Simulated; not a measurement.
# PdI4, a composed functional: a self-consistent calculation at fixed positions

Program: an electronic-structure code (development build), plane waves with its own PAW datasets. The system is an isolated atom, molecule or cluster in a periodic box.

## Input

Lengths are in Å, energies in eV and positions fractional. Keys for the starting density, mixing and convergence are left out.

```yaml
crystal:
  lattice:
    - [12.418095, 0.0, 0.0]
    - [0.0, 12.270955, 0.0]
    - [0.0, 0.0, 12.400082]
  atoms:
    - { symbol: Pd, position: [0.537092954, 0.545441851, 0.541966933] }
    - { symbol: I, position: [0.338605341, 0.592271523, 0.571374453] }
    - { symbol: I, position: [0.560503538, 0.342665521, 0.584174917] }
    - { symbol: I, position: [0.661394659, 0.657334479, 0.660902771] }
    - { symbol: I, position: [0.588361636, 0.580577303, 0.339097229] }
kpoints:
  mp_grid: { grid: [1, 1, 1], shift: [0.0, 0.0, 0.0] }
magnetization:
  spin_polarized: false
scf:
  occupations: { method: methfessel_paxton, width: 0.0228 }
  lower_state_search: "off"
hamiltonian:
  pseudopotentials: { kind: paw }
  xc: { exchange: r2scan, correlation: pbesol }
basis:
  ecutwfc: 500
```

## Result

- Free energy: -37143.0760 eV per cell, -7428.6152 eV per atom (its zero depends on the PAW datasets)
- Energy extrapolated to zero smearing: -37143.0735 eV per cell
- Valence electrons: 86
- k-points at the start of the run: 1
- Spin: not polarised

Electrons near each atom are the smooth valence density's integral over a sphere (radii in Å: Pd 1.40, I 1.40). The spheres may overlap, only waves up to 11 Å⁻¹ are summed, and the values aren't ionic charges.

| Atom | Electrons |
|---|---|
| Pd 1 | 17.23 |
| I 2 | 15.03 |
| I 3 | 15.02 |
| I 4 | 15.04 |
| I 5 | 15.01 |

Long-wave Fourier components of the smooth valence density, as its integral over the cell times exp(-iG·r), in electrons:

| h k l | d, Å | Re | Im |
|---|---|---|---|
| 1 0 0 | 12.418 | -63.4 | 18.7 |
| 0 0 1 | 12.400 | -63.2 | 19.9 |
| 0 1 0 | 12.271 | -62.8 | 21.8 |
| 1 0 1 | 8.774 | 45.2 | -19.3 |
| 1 0 -1 | 8.774 | 50.1 | 2.69 |
| 1 1 0 | 8.728 | 43.1 | -20.9 |
| 1 -1 0 | 8.728 | 51.3 | 0.04 |
| 0 1 1 | 8.722 | 44.1 | -22.1 |
| 0 1 -1 | 8.722 | 50.0 | -2.09 |
| 1 1 1 | 7.138 | -42.1 | 13.4 |
| 1 1 -1 | 7.138 | -33.0 | 4.71 |
| 1 -1 1 | 7.138 | -34.0 | 4.63 |
| 1 -1 -1 | 7.138 | -34.8 | -6.78 |
| 2 0 0 | 6.209 | 18.5 | -30.4 |

This state isn't known to be the ground state.
